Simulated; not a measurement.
# I8Pd2Li2, r2SCAN: a self-consistent calculation at fixed positions

Program: an electronic-structure code (development build), plane waves with its own PAW datasets. The cell is disordered. It was generated, and needn't be a real material.

## Input

Lengths are in Å, energies in eV and positions fractional. Keys for the starting density, mixing and convergence are left out.

```yaml
crystal:
  lattice:
    - [6.348634, -0.60634, 1.449936]
    - [0.725884, 7.604656, 0.718212]
    - [-0.289748, 0.794538, 8.138193]
  atoms:
    - { symbol: I, position: [0.587073, 0.183492, 0.598157] }
    - { symbol: I, position: [0.387504, 0.440836, 0.306463] }
    - { symbol: I, position: [0.05788, 0.106032, 0.416349] }
    - { symbol: I, position: [0.055, 0.136179, 0.813298] }
    - { symbol: Pd, position: [0.423001, 0.802046, 0.812866] }
    - { symbol: Pd, position: [0.042997, 0.702503, 0.636446] }
    - { symbol: I, position: [0.819471, 0.764485, 0.010881] }
    - { symbol: I, position: [0.876461, 0.50784, 0.363193] }
    - { symbol: I, position: [0.674623, 0.430367, 0.861798] }
    - { symbol: I, position: [0.579249, 0.087885, 0.168962] }
    - { symbol: Li, position: [0.154982, 0.453779, 0.991566] }
    - { symbol: Li, position: [0.204549, 0.819737, 0.188368] }
kpoints:
  mp_grid: { grid: [3, 3, 3], shift: [0.5, 0.0, 0.0] }
magnetization:
  spin_polarized: false
scf:
  occupations: { method: gaussian, width: 0.0296 }
  lower_state_search: "off"
hamiltonian:
  pseudopotentials: { kind: paw }
  xc: r2scan
basis:
  ecutwfc: 500
```

## Result

- Free energy: -74602.5018 eV per cell, -6216.8752 eV per atom (its zero depends on the PAW datasets)
- Energy extrapolated to zero smearing: -74602.4997 eV per cell
- Valence electrons: 178
- k-points at the start of the run: 14
- Spin: not polarised

Electrons near each atom are the smooth valence density's integral over a sphere (radii in Å: I 1.40, Pd 1.40, Li 1.40). The spheres may overlap, only waves up to 11 Å⁻¹ are summed, and the values aren't ionic charges.

| Atom | Electrons |
|---|---|
| I 1 | 14.97 |
| I 2 | 15.04 |
| I 3 | 15.02 |
| I 4 | 15.03 |
| Pd 5 | 16.90 |
| Pd 6 | 16.88 |
| I 7 | 14.96 |
| I 8 | 15.02 |
| I 9 | 14.97 |
| I 10 | 15.02 |
| Li 11 | 2.25 |
| Li 12 | 2.27 |

Long-wave Fourier components of the smooth valence density, as its integral over the cell times exp(-iG·r), in electrons:

| h k l | d, Å | Re | Im |
|---|---|---|---|
| 0 0 1 | 7.913 | -3.55 | 12.3 |
| 0 1 0 | 7.538 | -1.48 | -6.11 |
| 1 0 0 | 6.436 | 4.25 | 15.7 |
| 0 1 1 | 6.046 | -10.4 | 27.9 |
| 1 0 1 | 5.490 | -15.6 | 19.5 |
| 0 1 -1 | 5.014 | 19.9 | 8.45 |
| 1 -1 0 | 4.926 | -4.28 | -23.2 |
| 1 1 0 | 4.865 | 4.59 | 3.55 |
| 1 1 1 | 4.709 | 12.5 | 6.94 |
| 1 0 -1 | 4.611 | -18.0 | 9.22 |
| 1 -1 1 | 4.208 | 14.3 | -0.01 |
| 1 -1 -1 | 4.156 | 4.83 | 19.7 |
| 0 0 2 | 3.957 | -17.2 | 22.9 |
| 0 1 2 | 3.805 | 14.7 | -17.6 |

This state isn't known to be the ground state.
